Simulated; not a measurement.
# NiN, PBE: a self-consistent calculation at fixed positions

Program: an electronic-structure code (development build), plane waves with its own PAW datasets. The cell is a known structure type with other elements put in, at an estimated volume. It was generated, and needn't be a real material.

## Input

Lengths are in Å, energies in eV and positions fractional. Keys for the starting density, mixing and convergence are left out.

```yaml
crystal:
  lattice:
    - [0.0, 2.18691549, 2.18691549]
    - [2.18691549, 0.0, 2.18691549]
    - [2.18691549, 2.18691549, 0.0]
  atoms:
    - { symbol: Ni, position: [0.0, 0.0, 0.0], spin: 3.0 }
    - { symbol: "N", position: [0.25, 0.25, 0.25] }
kpoints:
  mp_grid: { grid: [7, 7, 7], shift: [0.0, 0.0, 0.0] }
magnetization:
  spin_polarized: true
scf:
  occupations: { method: fermi_dirac }
hamiltonian:
  pseudopotentials: { kind: paw }
  xc: pbe
basis:
  ecutwfc: 420
```

## Result

- Free energy: -6222.8404 eV per cell, -3111.4202 eV per atom (its zero depends on the PAW datasets)
- Energy extrapolated to zero smearing: -6222.8090 eV per cell
- Valence electrons: 23
- k-points at the start of the run: 20
- Spin: collinear, with every site's spin moment under 0.01 μB

Electrons near each atom are the smooth valence density's integral over a sphere (radii in Å: Ni 1.38, N 1.02). The spheres may overlap, only waves up to 11 Å⁻¹ are summed, and the values aren't ionic charges.

| Atom | Electrons |
|---|---|
| Ni 1 | 18.38 |
| N 2 | 4.86 |

Long-wave Fourier components of the smooth valence density, as its integral over the cell times exp(-iG·r), in electrons:

| h k l | d, Å | Re | Im |
|---|---|---|---|
| 0 0 1 | 2.525 | 12.3 | -2.84 |
| 0 1 0 | 2.525 | 12.3 | -2.84 |
| 1 0 0 | 2.525 | 12.3 | -2.84 |
| 1 1 1 | 2.525 | 12.3 | 2.84 |
| 0 1 1 | 2.187 | 8.86 | 0.00 |
| 1 0 1 | 2.187 | 8.86 | 0.00 |
| 1 1 0 | 2.187 | 8.86 | 0.00 |
| 0 1 -1 | 1.546 | 9.21 | 0.00 |
| 1 0 -1 | 1.546 | 9.21 | 0.00 |
| 1 1 2 | 1.546 | 9.21 | 0.00 |
| 1 -1 0 | 1.546 | 9.21 | 0.00 |
| 1 2 1 | 1.546 | 9.21 | 0.00 |
| 2 1 1 | 1.546 | 9.21 | 0.00 |
| 0 1 2 | 1.319 | 6.53 | 0.64 |

This state isn't known to be the ground state.
